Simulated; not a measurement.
# Th2Te2, r2SCAN with spin-orbit coupling: a self-consistent calculation at fixed positions

Program: an electronic-structure code (development build), plane waves with its own PAW datasets. The cell is strained, with displaced atoms. It was generated, and needn't be a real material.

## Input

Lengths are in Å, energies in eV and positions fractional. Keys for the starting density, mixing and convergence are left out.

```yaml
crystal:
  lattice:
    - [7.996051, 0.212821, -0.071676]
    - [0.10641, 3.851694, -0.088846]
    - [-0.035838, -0.088846, 4.028292]
  atoms:
    - { symbol: Th, position: [0.982662, 0.059954, 0.970094] }
    - { symbol: Th, position: [0.526693, 0.037522, 0.043309] }
    - { symbol: Te, position: [0.26625, 0.480689, 0.497583] }
    - { symbol: Te, position: [0.754387, 0.452263, 0.454292] }
kpoints:
  mp_grid: { grid: [3, 5, 5], shift: [0.0, 0.0, 0.0] }
magnetization:
  noncollinear: true
  spin_orbit: true
scf:
  occupations: { method: gaussian, width: 0.1314 }
hamiltonian:
  pseudopotentials: { kind: paw_fr }
  xc: r2scan
basis:
  ecutwfc: 500
```

## Result

- Free energy: -40397.4023 eV per cell, -10099.3506 eV per atom (its zero depends on the PAW datasets)
- Energy extrapolated to zero smearing: -40397.3926 eV per cell
- Valence electrons: 56
- k-points at the start of the run: 38
- Spin: spinor wavefunctions, with every site's spin moment under 0.01 μB

Electrons near each atom are the smooth valence density's integral over a sphere (radii in Å: Th 1.40, Te 1.40). The spheres may overlap, only waves up to 11 Å⁻¹ are summed, and the values aren't ionic charges.

| Atom | Electrons |
|---|---|
| Th 1 | 8.50 |
| Th 2 | 8.52 |
| Te 3 | 14.18 |
| Te 4 | 14.34 |

Long-wave Fourier components of the smooth valence density, as its integral over the cell times exp(-iG·r), in electrons:

| h k l | d, Å | Re | Im |
|---|---|---|---|
| 1 0 0 | 7.986 | -1.02 | 2.84 |
| 0 0 1 | 4.025 | -11.0 | -4.05 |
| 2 0 0 | 3.993 | -11.4 | 2.34 |
| 0 1 0 | 3.845 | -11.3 | -8.30 |
| 1 0 -1 | 3.618 | -2.11 | -0.41 |
| 1 0 1 | 3.571 | 4.03 | 4.16 |
| 1 1 0 | 3.539 | 2.94 | 1.14 |
| 1 -1 0 | 3.394 | -1.67 | 2.28 |
| 2 0 -1 | 2.858 | 24.0 | -5.05 |
| 2 1 0 | 2.847 | 23.7 | -0.91 |
| 0 1 -1 | 2.844 | 24.0 | -0.60 |
| 2 0 1 | 2.812 | 22.9 | -0.17 |
| 1 1 -1 | 2.723 | -0.13 | -0.80 |
| 0 1 1 | 2.720 | 21.1 | 3.91 |

This state isn't known to be the ground state.
